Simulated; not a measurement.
# Au12, a composed functional: a self-consistent calculation at fixed positions

Program: an electronic-structure code (development build), plane waves with its own PAW datasets. The cell is a slab in vacuum. It was generated, and needn't be a real material.

## Input

Lengths are in Å, energies in eV and positions fractional. Keys for the starting density, mixing and convergence are left out.

```yaml
crystal:
  lattice:
    - [2.987488, 0.0, 0.0]
    - [1.38365, 2.599445, 0.0]
    - [0.0, 0.0, 43.80238796]
  atoms:
    - { symbol: Au, position: [0.126494, 0.168361, 0.19405335] }
    - { symbol: Au, position: [0.481069, 0.540472, 0.24982081] }
    - { symbol: Au, position: [0.729128, 0.883103, 0.30635095] }
    - { symbol: Au, position: [0.999909, 0.256416, 0.35747397] }
    - { symbol: Au, position: [0.284943, 0.584293, 0.41507618] }
    - { symbol: Au, position: [0.521696, 0.007974, 0.47240857] }
    - { symbol: Au, position: [0.797004, 0.434839, 0.52842516] }
    - { symbol: Au, position: [0.056249, 0.780645, 0.58449751] }
    - { symbol: Au, position: [0.405382, 0.100504, 0.63494779] }
    - { symbol: Au, position: [0.623924, 0.518903, 0.69361398] }
    - { symbol: Au, position: [0.973141, 0.844094, 0.75042113] }
    - { symbol: Au, position: [0.177203, 0.164312, 0.80594665] }
kpoints:
  mp_grid: { grid: [7, 7, 1], shift: [0.5, 0.5, 0.0] }
magnetization:
  spin_polarized: false
scf:
  occupations: { method: fermi_dirac }
  lower_state_search: "off"
hamiltonian:
  pseudopotentials: { kind: paw }
  xc: { exchange: { slater: 0.56, rpw86: 0.44 }, correlation: pbe }
efield:
  axis: 3
  dipole_correction: true
  amplitude: 0.114
basis:
  ecutwfc: 420
```

## Result

- Free energy: -155675.0452 eV per cell, -12972.9204 eV per atom (its zero depends on the PAW datasets)
- Energy extrapolated to zero smearing: -155674.9686 eV per cell
- Valence electrons: 228
- k-points at the start of the run: 25
- Spin: not polarised

Electrons near each atom are the smooth valence density's integral over a sphere (radii in Å: Au 1.40). The spheres may overlap, only waves up to 11 Å⁻¹ are summed, and the values aren't ionic charges.

| Atom | Electrons |
|---|---|
| Au 1 | 17.63 |
| Au 2 | 17.69 |
| Au 3 | 17.76 |
| Au 4 | 17.75 |
| Au 5 | 17.67 |
| Au 6 | 17.68 |
| Au 7 | 17.70 |
| Au 8 | 17.77 |
| Au 9 | 17.75 |
| Au 10 | 17.66 |
| Au 11 | 17.69 |
| Au 12 | 17.65 |

Long-wave Fourier components of the smooth valence density, as its integral over the cell times exp(-iG·r), in electrons:

| h k l | d, Å | Re | Im |
|---|---|---|---|
| 0 0 1 | 43.802 | -94.4 | -0.54 |
| 0 0 2 | 21.901 | -47.8 | -0.40 |
| 0 0 3 | 14.601 | 0.84 | 2.55 |
| 0 0 4 | 10.951 | 22.4 | -3.76 |
| 0 0 5 | 8.761 | 21.6 | 1.96 |
| 0 0 6 | 7.300 | 0.79 | 2.07 |
| 0 0 7 | 6.258 | -16.7 | -5.00 |
| 0 0 8 | 5.475 | -13.6 | 4.23 |
| 0 0 9 | 4.867 | -0.98 | -0.10 |
| 0 0 10 | 4.380 | 14.9 | -4.71 |
| 0 0 11 | 3.982 | 10.1 | 6.60 |
| 0 0 12 | 3.650 | 1.82 | -3.29 |
| 0 0 13 | 3.369 | -11.1 | -3.49 |
| 0 0 14 | 3.129 | -23.0 | 8.52 |

This state isn't known to be the ground state.
